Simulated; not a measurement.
# FeI2, a composed functional: a self-consistent calculation at fixed positions

Program: an electronic-structure code (development build), plane waves with its own PAW datasets. The cell is strained, with displaced atoms. It was generated, and needn't be a real material.

## Input

Lengths are in Å, energies in eV and positions fractional. Keys for the starting density, mixing and convergence are left out.

```yaml
crystal:
  lattice:
    - [2.017975, 3.496819, 0.0013]
    - [-2.019639, 3.497779, -0.000478]
    - [0.00297, 0.000793, 6.741045]
  atoms:
    - { symbol: Fe, position: [0.976811, 0.948925, 0.952085] }
    - { symbol: I, position: [0.300479, 0.35288, 0.233148] }
    - { symbol: I, position: [0.628919, 0.660075, 0.780059] }
kpoints:
  mp_grid: { grid: [5, 5, 3], shift: [0.0, 0.0, 0.0] }
magnetization:
  spin_polarized: false
scf:
  occupations: { method: fermi_dirac, width: 0.0237 }
  lower_state_search: "off"
hamiltonian:
  pseudopotentials: { kind: paw }
  xc: { exchange: { b88: 0.29, pbe: 0.71 }, correlation: lyp }
basis:
  ecutwfc: 420
```

## Result

- Free energy: -19512.6356 eV per cell, -6504.2119 eV per atom (its zero depends on the PAW datasets)
- Energy extrapolated to zero smearing: -19512.6355 eV per cell
- Valence electrons: 50
- k-points at the start of the run: 38
- Spin: not polarised

Electrons near each atom are the smooth valence density's integral over a sphere (radii in Å: Fe 1.40, I 1.40). The spheres may overlap, only waves up to 11 Å⁻¹ are summed, and the values aren't ionic charges.

| Atom | Electrons |
|---|---|
| Fe 1 | 15.42 |
| I 2 | 15.06 |
| I 3 | 15.16 |

Long-wave Fourier components of the smooth valence density, as its integral over the cell times exp(-iG·r), in electrons:

| h k l | d, Å | Re | Im |
|---|---|---|---|
| 0 0 1 | 6.741 | 18.5 | 4.13 |
| 0 1 0 | 3.498 | -1.23 | 4.44 |
| 1 1 0 | 3.497 | 1.81 | 3.89 |
| 1 0 0 | 3.496 | 0.86 | -0.77 |
| 0 0 2 | 3.370 | -11.1 | 8.68 |
| 0 1 -1 | 3.105 | 26.8 | 0.20 |
| 1 1 1 | 3.105 | 25.6 | 10.6 |
| 1 0 1 | 3.105 | -8.42 | 1.61 |
| 1 1 -1 | 3.104 | -7.99 | -2.48 |
| 0 1 1 | 3.104 | -9.19 | 8.39 |
| 1 0 -1 | 3.102 | 27.0 | 2.31 |
| 0 1 -2 | 2.428 | 22.3 | -2.22 |
| 1 0 2 | 2.428 | 11.2 | 7.37 |
| 1 1 2 | 2.427 | 15.5 | 9.86 |

This state isn't known to be the ground state.
